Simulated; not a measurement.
# CCl4, r2SCAN: a self-consistent calculation at fixed positions

Program: an electronic-structure code (development build), plane waves with its own PAW datasets. The system is an isolated atom, molecule or cluster in a periodic box.

## Input

Lengths are in Å, energies in eV and positions fractional. Keys for the starting density, mixing and convergence are left out.

```yaml
crystal:
  lattice:
    - [14.072435, 0.0, 0.0]
    - [0.0, 14.043237, 0.0]
    - [0.0, 0.0, 14.181278]
  atoms:
    - { symbol: C, position: [0.467736768, 0.479514434, 0.513120421] }
    - { symbol: Cl, position: [0.591463049, 0.49524571, 0.558826185] }
    - { symbol: Cl, position: [0.408536951, 0.409386366, 0.594598616] }
    - { symbol: Cl, position: [0.474279473, 0.421109166, 0.405401384] }
    - { symbol: Cl, position: [0.411992847, 0.590613634, 0.501890105] }
kpoints:
  mp_grid: { grid: [1, 1, 1], shift: [0.0, 0.0, 0.0] }
magnetization:
  spin_polarized: false
scf:
  occupations: { method: gaussian, width: 0.0345 }
  lower_state_search: "off"
hamiltonian:
  pseudopotentials: { kind: paw }
  xc: r2scan
basis:
  ecutwfc: 500
```

## Result

- Free energy: -4586.7023 eV per cell, -917.3405 eV per atom (its zero depends on the PAW datasets)
- Energy extrapolated to zero smearing: -4586.7023 eV per cell
- Valence electrons: 32
- k-points at the start of the run: 1
- Spin: not polarised

Electrons near each atom are the smooth valence density's integral over a sphere (radii in Å: C 1.06, Cl 1.28). The spheres may overlap, only waves up to 11 Å⁻¹ are summed, and the values aren't ionic charges.

| Atom | Electrons |
|---|---|
| C 1 | 4.18 |
| Cl 2 | 6.25 |
| Cl 3 | 6.40 |
| Cl 4 | 6.39 |
| Cl 5 | 6.36 |

Long-wave Fourier components of the smooth valence density, as its integral over the cell times exp(-iG·r), in electrons:

| h k l | d, Å | Re | Im |
|---|---|---|---|
| 0 0 1 | 14.181 | -28.2 | 2.86 |
| 1 0 0 | 14.072 | -27.6 | -5.37 |
| 0 1 0 | 14.043 | -28.0 | -3.90 |
| 1 0 1 | 9.989 | 24.5 | 2.81 |
| 1 0 -1 | 9.989 | 24.1 | 6.50 |
| 0 1 1 | 9.979 | 25.0 | 0.05 |
| 0 1 -1 | 9.979 | 24.4 | 5.26 |
| 1 1 0 | 9.940 | 23.6 | 7.64 |
| 1 -1 0 | 9.940 | 24.7 | 0.34 |
| 1 1 1 | 8.140 | -21.1 | -4.96 |
| 1 1 -1 | 8.140 | -21.1 | -7.01 |
| 1 -1 1 | 8.140 | -21.4 | 1.51 |
| 1 -1 -1 | 8.140 | -21.5 | -3.31 |
| 0 0 2 | 7.091 | 18.7 | -4.85 |

This state isn't known to be the ground state.
